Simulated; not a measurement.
# Li2Cl4Tl2, r2SCAN with spin-orbit coupling: a self-consistent calculation at fixed positions

Program: an electronic-structure code (development build), plane waves with its own PAW datasets. The cell is a known structure type with other elements put in, at an estimated volume. It was generated, and needn't be a real material.

## Input

Lengths are in Å, energies in eV and positions fractional. Keys for the starting density, mixing and convergence are left out.

```yaml
crystal:
  lattice:
    - [0.0, 3.995741, 0.0]
    - [6.922044, -1.99787, 0.0]
    - [0.0, 0.0, -7.008112]
  atoms:
    - { symbol: Li, position: [0.1029, 0.2058, 0.25] }
    - { symbol: Li, position: [0.8971, 0.7942, 0.75] }
    - { symbol: Cl, position: [0.0, 0.0, 0.0] }
    - { symbol: Cl, position: [0.0, 0.0, 0.5] }
    - { symbol: Cl, position: [0.3038, 0.6076, 0.75] }
    - { symbol: Cl, position: [0.6962, 0.3924, 0.25] }
    - { symbol: Tl, position: [0.6271, 0.2542, 0.75] }
    - { symbol: Tl, position: [0.3729, 0.7458, 0.25] }
kpoints:
  mp_grid: { grid: [5, 3, 3], shift: [0.5, 0.5, 0.5] }
magnetization:
  noncollinear: true
  spin_orbit: true
scf:
  occupations: { method: fermi_dirac, width: 0.0117 }
hamiltonian:
  pseudopotentials: { kind: paw_fr }
  xc: r2scan
basis:
  ecutwfc: 500
```

## Result

- Free energy: -27606.7652 eV per cell, -3450.8456 eV per atom (its zero depends on the PAW datasets)
- Energy extrapolated to zero smearing: -27606.7652 eV per cell
- Valence electrons: 60
- k-points at the start of the run: 16
- Spin: spinor wavefunctions, with every site's spin moment under 0.01 μB

Electrons near each atom are the smooth valence density's integral over a sphere (radii in Å: Li 1.40, Cl 1.28, Tl 1.40). The spheres may overlap, only waves up to 11 Å⁻¹ are summed, and the values aren't ionic charges.

| Atom | Electrons |
|---|---|
| Li 1 | 3.03 |
| Li 2 | 3.03 |
| Cl 3 | 6.27 |
| Cl 4 | 6.27 |
| Cl 5 | 6.23 |
| Cl 6 | 6.23 |
| Tl 7 | 11.14 |
| Tl 8 | 11.14 |

Long-wave Fourier components of the smooth valence density, as its integral over the cell times exp(-iG·r), in electrons:

| h k l | d, Å | Re | Im |
|---|---|---|---|
| 0 1 0 | 6.922 | 3.53 | 0.00 |
| 0 1 1 | 4.925 | 8.47 | 0.00 |
| 0 1 -1 | 4.925 | -8.47 | 0.00 |
| 1 0 0 | 3.839 | -2.45 | 0.00 |
| 1 -1 0 | 3.839 | -2.45 | 0.00 |
| 0 0 2 | 3.504 | -19.9 | 0.00 |
| 0 2 0 | 3.461 | -8.82 | 0.00 |
| 1 0 1 | 3.367 | -5.64 | 0.00 |
| 1 0 -1 | 3.367 | 5.64 | 0.00 |
| 1 -1 1 | 3.367 | 5.64 | 0.00 |
| 1 -1 -1 | 3.367 | -5.64 | 0.00 |
| 0 1 2 | 3.126 | 12.7 | 0.00 |
| 0 1 -2 | 3.126 | 12.7 | 0.00 |
| 0 2 1 | 3.103 | 4.52 | 0.00 |

This state isn't known to be the ground state.
